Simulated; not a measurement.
# Pt4P8, PBE: a self-consistent calculation at fixed positions

Program: an electronic-structure code (development build), plane waves with its own PAW datasets. The cell is strained, with displaced atoms. It was generated, and needn't be a real material.

## Input

Lengths are in Å, energies in eV and positions fractional. Keys for the starting density, mixing and convergence are left out.

```yaml
crystal:
  lattice:
    - [5.732984, -0.036551, -0.029169]
    - [-0.036551, 5.497934, -0.156931]
    - [-0.029169, -0.156931, 5.42041]
  atoms:
    - { symbol: Pt, position: [0.977689, 0.979749, 0.004596] }
    - { symbol: Pt, position: [0.508793, 0.977961, 0.510587] }
    - { symbol: Pt, position: [0.500353, 0.492478, 0.008607] }
    - { symbol: Pt, position: [0.006373, 0.487829, 0.520341] }
    - { symbol: P, position: [0.379885, 0.411775, 0.433478] }
    - { symbol: P, position: [0.110394, 0.584452, 0.840599] }
    - { symbol: P, position: [0.869676, 0.096236, 0.624995] }
    - { symbol: P, position: [0.648238, 0.871075, 0.102391] }
    - { symbol: P, position: [0.598218, 0.619516, 0.599323] }
    - { symbol: P, position: [0.90229, 0.374458, 0.129986] }
    - { symbol: P, position: [0.077938, 0.881357, 0.394064] }
    - { symbol: P, position: [0.413544, 0.098089, 0.938168] }
kpoints:
  mp_grid: { grid: [3, 4, 4], shift: [0.0, 0.5, 0.0] }
magnetization:
  spin_polarized: false
scf:
  occupations: { method: fermi_dirac }
  lower_state_search: "off"
hamiltonian:
  pseudopotentials: { kind: paw }
  xc: pbe
basis:
  ecutwfc: 420
```

## Result

- Free energy: -56137.8292 eV per cell, -4678.1524 eV per atom (its zero depends on the PAW datasets)
- Energy extrapolated to zero smearing: -56137.8230 eV per cell
- Valence electrons: 112
- k-points at the start of the run: 24
- Spin: not polarised

Electrons near each atom are the smooth valence density's integral over a sphere (radii in Å: Pt 1.40, P 1.39). The spheres may overlap, only waves up to 11 Å⁻¹ are summed, and the values aren't ionic charges.

| Atom | Electrons |
|---|---|
| Pt 1 | 17.84 |
| Pt 2 | 17.59 |
| Pt 3 | 17.50 |
| Pt 4 | 18.17 |
| P 5 | 5.45 |
| P 6 | 6.18 |
| P 7 | 5.46 |
| P 8 | 5.85 |
| P 9 | 5.72 |
| P 10 | 5.13 |
| P 11 | 5.20 |
| P 12 | 5.16 |

Long-wave Fourier components of the smooth valence density, as its integral over the cell times exp(-iG·r), in electrons:

| h k l | d, Å | Re | Im |
|---|---|---|---|
| 1 0 0 | 5.732 | 0.33 | 3.82 |
| 0 1 0 | 5.491 | -0.50 | 2.93 |
| 0 0 1 | 5.413 | -0.74 | 2.27 |
| 1 -1 0 | 3.992 | 1.01 | 5.80 |
| 0 1 -1 | 3.971 | 1.65 | 0.44 |
| 1 0 -1 | 3.958 | -1.08 | 1.55 |
| 1 1 0 | 3.939 | -0.66 | 4.15 |
| 1 0 1 | 3.914 | 0.25 | 3.02 |
| 0 1 1 | 3.749 | 1.15 | -1.89 |
| 1 -1 1 | 3.267 | 37.7 | -8.01 |
| 1 1 -1 | 3.262 | 38.5 | 6.97 |
| 1 -1 -1 | 3.162 | 38.8 | -0.40 |
| 1 1 1 | 3.113 | 36.0 | 1.13 |
| 2 0 0 | 2.866 | 43.6 | 0.98 |

This state isn't known to be the ground state.
